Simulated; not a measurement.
# SrPt4Sb2, r2SCAN: a self-consistent calculation at fixed positions

Program: an electronic-structure code (development build), plane waves with its own PAW datasets. The cell is a known structure type with other elements put in, at an estimated volume. It was generated, and needn't be a real material.

## Input

Lengths are in Å, energies in eV and positions fractional. Keys for the starting density, mixing and convergence are left out.

```yaml
crystal:
  lattice:
    - [4.583561, 0.0, 0.0]
    - [-2.291781, 3.969484, 0.0]
    - [0.0, -2.646319, 8.066967]
  atoms:
    - { symbol: Sr, position: [0.0, 0.0, 0.0] }
    - { symbol: Pt, position: [0.14193, 0.28386, 0.42579] }
    - { symbol: Pt, position: [0.85807, 0.71614, 0.57421] }
    - { symbol: Pt, position: [0.43502, 0.87004, 0.30506] }
    - { symbol: Pt, position: [0.56498, 0.12996, 0.69494] }
    - { symbol: Sb, position: [0.25457, 0.50914, 0.76371] }
    - { symbol: Sb, position: [0.74543, 0.49086, 0.23629] }
kpoints:
  mp_grid: { grid: [5, 5, 3], shift: [0.0, 0.0, 0.0] }
magnetization:
  spin_polarized: false
scf:
  occupations: { method: fermi_dirac }
  lower_state_search: "off"
hamiltonian:
  pseudopotentials: { kind: paw }
  xc: r2scan
basis:
  ecutwfc: 500
```

## Result

- Free energy: -66704.3959 eV per cell, -9529.1994 eV per atom (its zero depends on the PAW datasets)
- Energy extrapolated to zero smearing: -66704.3483 eV per cell
- Valence electrons: 112
- k-points at the start of the run: 24
- Spin: not polarised

Electrons near each atom are the smooth valence density's integral over a sphere (radii in Å: Sr 1.40, Pt 1.40, Sb 1.40). The spheres may overlap, only waves up to 11 Å⁻¹ are summed, and the values aren't ionic charges.

| Atom | Electrons |
|---|---|
| Sr 1 | 8.06 |
| Pt 2 | 16.96 |
| Pt 3 | 16.96 |
| Pt 4 | 17.02 |
| Pt 5 | 17.02 |
| Sb 6 | 13.23 |
| Sb 7 | 13.23 |

Long-wave Fourier components of the smooth valence density, as its integral over the cell times exp(-iG·r), in electrons:

| h k l | d, Å | Re | Im |
|---|---|---|---|
| 0 0 1 | 8.067 | -30.1 | 0.00 |
| 0 0 2 | 4.034 | -20.0 | 0.00 |
| 0 1 -1 | 3.917 | -2.41 | 0.00 |
| 1 -1 0 | 3.917 | -2.41 | 0.00 |
| 1 0 0 | 3.917 | -2.41 | 0.00 |
| 0 1 0 | 3.772 | -2.75 | 0.00 |
| 1 0 -1 | 3.772 | -2.75 | 0.00 |
| 1 -1 1 | 3.772 | -2.75 | 0.00 |
| 0 1 -2 | 3.319 | 0.92 | 0.00 |
| 1 -1 -1 | 3.319 | 0.92 | 0.00 |
| 1 0 1 | 3.319 | 0.92 | 0.00 |
| 0 1 1 | 3.069 | 6.63 | 0.00 |
| 1 0 -2 | 3.069 | 6.63 | 0.00 |
| 1 -1 2 | 3.069 | 6.63 | 0.00 |

This state isn't known to be the ground state.
